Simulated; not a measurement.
# Mo5Se8Tl, a composed functional: a self-consistent calculation at fixed positions

Program: an electronic-structure code (development build), plane waves with its own PAW datasets. The cell is a known structure type with other elements put in, at an estimated volume. It was generated, and needn't be a real material.

## Input

Lengths are in Å, energies in eV and positions fractional. Keys for the starting density, mixing and convergence are left out.

```yaml
crystal:
  lattice:
    - [0.0, 3.46562627, 0.0]
    - [9.17706879, -1.73281264, 0.0]
    - [2.15851648, 0.0, -8.63806451]
  atoms:
    - { symbol: Mo, position: [0.5, 0.0, 0.5] }
    - { symbol: Se, position: [0.2583, 0.5166, 0.6582] }
    - { symbol: Se, position: [0.7417, 0.4834, 0.3418] }
    - { symbol: Se, position: [0.5849, 0.1698, 0.6849] }
    - { symbol: Se, position: [0.4151, 0.8302, 0.3151] }
    - { symbol: Mo, position: [0.149, 0.298, 0.5045] }
    - { symbol: Mo, position: [0.851, 0.702, 0.4955] }
    - { symbol: Tl, position: [0.0, 0.0, 0.0] }
    - { symbol: Se, position: [0.6595, 0.319, 0.9979] }
    - { symbol: Se, position: [0.3405, 0.681, 0.0021] }
    - { symbol: Mo, position: [0.79, 0.58, 0.8521] }
    - { symbol: Mo, position: [0.21, 0.42, 0.1479] }
    - { symbol: Se, position: [0.9278, 0.8556, 0.6822] }
    - { symbol: Se, position: [0.0722, 0.1444, 0.3178] }
kpoints:
  mp_grid: { grid: [5, 2, 2], shift: [0.0, 0.0, 0.5] }
magnetization:
  spin_polarized: false
scf:
  occupations: { method: fermi_dirac }
  lower_state_search: "off"
hamiltonian:
  pseudopotentials: { kind: paw }
  xc: { exchange: { b88: 0.76, slater: 0.24 }, correlation: pbe }
basis:
  ecutwfc: 420
```

## Result

- Free energy: -79617.1784 eV per cell, -5686.9413 eV per atom (its zero depends on the PAW datasets)
- Energy extrapolated to zero smearing: -79617.0454 eV per cell
- Valence electrons: 211
- k-points at the start of the run: 10
- Spin: not polarised

Electrons near each atom are the smooth valence density's integral over a sphere (radii in Å: Mo 1.40, Se 1.40, Tl 1.40). The spheres may overlap, only waves up to 11 Å⁻¹ are summed, and the values aren't ionic charges.

| Atom | Electrons |
|---|---|
| Mo 1 | 12.87 |
| Se 2 | 15.27 |
| Se 3 | 15.27 |
| Se 4 | 15.26 |
| Se 5 | 15.26 |
| Mo 6 | 12.86 |
| Mo 7 | 12.86 |
| Tl 8 | 11.15 |
| Se 9 | 15.26 |
| Se 10 | 15.26 |
| Mo 11 | 12.84 |
| Mo 12 | 12.84 |
| Se 13 | 15.34 |
| Se 14 | 15.34 |

Long-wave Fourier components of the smooth valence density, as the integral over the cell of the density times exp(-iG·r), in electrons:

| h k l | d, Å | Re | Im |
|---|---|---|---|
| 0 1 0 | 8.903 | -15.1 | 0.00 |
| 0 0 1 | 8.638 | -22.1 | 0.00 |
| 0 1 1 | 7.122 | -24.9 | 0.00 |
| 0 1 -1 | 5.562 | -7.55 | 0.00 |
| 0 2 0 | 4.452 | 2.09 | 0.00 |
| 0 2 1 | 4.417 | 15.1 | 0.00 |
| 0 0 2 | 4.319 | 14.7 | 0.00 |
| 0 1 2 | 4.319 | -9.83 | 0.00 |
| 0 2 -1 | 3.616 | -14.4 | 0.00 |
| 0 1 -2 | 3.562 | 5.72 | 0.00 |
| 0 2 2 | 3.561 | -0.14 | 0.00 |
| 1 0 0 | 3.402 | 0.73 | 0.00 |
| 1 -1 0 | 3.402 | 0.73 | 0.00 |
| 1 0 1 | 3.216 | -17.3 | 0.00 |

This state isn't known to be the ground state.
